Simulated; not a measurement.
# Pt2H8K4, PBE: a self-consistent calculation at fixed positions

Program: an electronic-structure code (development build), plane waves with its own PAW datasets. The cell is strained, with displaced atoms. It was generated, and needn't be a real material.

## Input

Lengths are in Å, energies in eV and positions fractional. Keys for the starting density, mixing and convergence are left out.

```yaml
crystal:
  lattice:
    - [5.691475, 0.033389, 0.030052]
    - [0.033389, 5.654597, 0.012207]
    - [0.043528, 0.017681, 8.204062]
  atoms:
    - { symbol: Pt, position: [0.00726, 0.994921, 0.010952] }
    - { symbol: Pt, position: [0.488007, 0.533365, 0.497058] }
    - { symbol: H, position: [0.184247, 0.220432, 0.016768] }
    - { symbol: H, position: [0.289049, 0.693409, 0.494795] }
    - { symbol: H, position: [0.783009, 0.799044, 0.017786] }
    - { symbol: H, position: [0.726781, 0.343864, 0.503398] }
    - { symbol: H, position: [0.993437, 0.016546, 0.209723] }
    - { symbol: H, position: [0.490192, 0.494964, 0.697011] }
    - { symbol: H, position: [0.512051, 0.522707, 0.302804] }
    - { symbol: H, position: [0.046761, 0.008866, 0.813242] }
    - { symbol: K, position: [0.009289, 0.507197, 0.242398] }
    - { symbol: K, position: [0.977559, 0.487031, 0.746811] }
    - { symbol: K, position: [0.485974, 0.998696, 0.228891] }
    - { symbol: K, position: [0.517022, 0.027639, 0.757539] }
kpoints:
  mp_grid: { grid: [3, 3, 3], shift: [0.0, 0.5, 0.5] }
magnetization:
  spin_polarized: false
scf:
  occupations: { method: fermi_dirac }
  lower_state_search: "off"
hamiltonian:
  pseudopotentials: { kind: paw }
  xc: pbe
basis:
  ecutwfc: 420
```

## Result

- Free energy: -31329.1788 eV per cell, -2237.7985 eV per atom (its zero depends on the PAW datasets)
- Energy extrapolated to zero smearing: -31329.1788 eV per cell
- Valence electrons: 80
- k-points at the start of the run: 14
- Spin: not polarised

Electrons near each atom are the smooth valence density's integral over a sphere (radii in Å: Pt 1.40, H 0.66, K 1.40). The spheres may overlap, only waves up to 11 Å⁻¹ are summed, and the values aren't ionic charges.

| Atom | Electrons |
|---|---|
| Pt 1 | 17.36 |
| Pt 2 | 17.51 |
| H 3 | 0.71 |
| H 4 | 0.87 |
| H 5 | 0.68 |
| H 6 | 0.68 |
| H 7 | 0.72 |
| H 8 | 0.71 |
| H 9 | 0.74 |
| H 10 | 0.72 |
| K 11 | 7.84 |
| K 12 | 7.83 |
| K 13 | 7.84 |
| K 14 | 7.82 |

Long-wave Fourier components of the smooth valence density, as its integral over the cell times exp(-iG·r), in electrons:

| h k l | d, Å | Re | Im |
|---|---|---|---|
| 0 0 1 | 8.204 | 1.56 | -1.68 |
| 1 0 0 | 5.691 | 0.21 | -1.28 |
| 0 1 0 | 5.654 | -0.16 | 2.36 |
| 1 0 1 | 4.699 | 27.8 | -0.67 |
| 0 1 1 | 4.665 | 34.5 | -3.64 |
| 1 0 -1 | 4.653 | 32.4 | 1.25 |
| 0 1 -1 | 4.646 | 29.9 | -1.87 |
| 0 0 2 | 4.102 | 2.72 | -3.41 |
| 1 1 0 | 4.035 | 5.87 | -2.39 |
| 1 -1 0 | 3.988 | 5.12 | 1.77 |
| 1 1 1 | 3.636 | -4.52 | 0.95 |
| 1 1 -1 | 3.606 | -3.78 | 2.42 |
| 1 -1 1 | 3.593 | 2.89 | -5.65 |
| 1 -1 -1 | 3.580 | 1.44 | -3.00 |

This state isn't known to be the ground state.
